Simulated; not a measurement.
# PrB6, PBE: a self-consistent calculation at fixed positions

Program: an electronic-structure code (development build), plane waves with its own PAW datasets. The cell is a known structure type with other elements put in, at an estimated volume. It was generated, and needn't be a real material.

## Input

Lengths are in Å, energies in eV and positions fractional. Keys for the starting density, mixing and convergence are left out.

```yaml
crystal:
  lattice:
    - [4.07137801, 0.0, 0.0]
    - [0.0, 4.07137801, 0.0]
    - [0.0, 0.0, 4.07137801]
  atoms:
    - { symbol: Pr, position: [0.0, 0.0, 0.0], spin: 2.0 }
    - { symbol: B, position: [0.5, 0.5, 0.207] }
    - { symbol: B, position: [0.5, 0.5, 0.793] }
    - { symbol: B, position: [0.207, 0.5, 0.5] }
    - { symbol: B, position: [0.793, 0.5, 0.5] }
    - { symbol: B, position: [0.5, 0.207, 0.5] }
    - { symbol: B, position: [0.5, 0.793, 0.5] }
kpoints:
  mp_grid: { grid: [5, 5, 5], shift: [0.5, 0.5, 0.5] }
magnetization:
  spin_polarized: true
scf:
  occupations: { method: fermi_dirac }
hamiltonian:
  pseudopotentials: { kind: paw }
  xc: pbe
basis:
  ecutwfc: 420
```

## Result

- Free energy: -7873.4890 eV per cell, -1124.7841 eV per atom (its zero depends on the PAW datasets)
- Energy extrapolated to zero smearing: -7873.4089 eV per cell
- Valence electrons: 31
- k-points at the start of the run: 63 (the crystal's symmetry wasn't imposed)
- Spin: collinear
- Total spin moment of the cell: about 2.4 μB

Electrons near each atom are the smooth valence density's integral over a sphere (radii in Å: Pr 1.40, B 1.15). The spheres may overlap, only waves up to 11 Å⁻¹ are summed, and the values aren't ionic charges. The spin moments are the program's own, from other spheres that don't overlap.

| Atom | Electrons | Spin moment, μB |
|---|---|---|
| Pr 1 | 10.45 | 2.19 |
| B 2 | 3.81 | 0.00 |
| B 3 | 3.81 | 0.00 |
| B 4 | 3.81 | 0.00 |
| B 5 | 3.81 | 0.00 |
| B 6 | 3.81 | 0.00 |
| B 7 | 3.81 | 0.00 |

Long-wave Fourier components of the smooth valence density, as its integral over the cell times exp(-iG·r), in electrons:

| h k l | d, Å | Re | Im |
|---|---|---|---|
| 0 0 1 | 4.071 | 0.92 | 0.00 |
| 0 1 0 | 4.071 | 0.92 | 0.00 |
| 1 0 0 | 4.071 | 0.92 | 0.00 |
| 0 1 1 | 2.879 | 6.57 | 0.00 |
| 0 1 -1 | 2.879 | 6.57 | 0.00 |
| 1 0 1 | 2.879 | 6.57 | 0.00 |
| 1 0 -1 | 2.879 | 6.57 | 0.00 |
| 1 1 0 | 2.879 | 6.57 | 0.00 |
| 1 -1 0 | 2.879 | 6.57 | 0.00 |
| 1 1 1 | 2.351 | 5.22 | 0.00 |
| 1 1 -1 | 2.351 | 5.22 | 0.00 |
| 1 -1 1 | 2.351 | 5.22 | 0.00 |
| 1 -1 -1 | 2.351 | 5.22 | 0.00 |
| 0 0 2 | 2.036 | 3.99 | 0.00 |

This state isn't known to be the ground state. An open f shell has many self-consistent states, and a run often ends in a higher one.
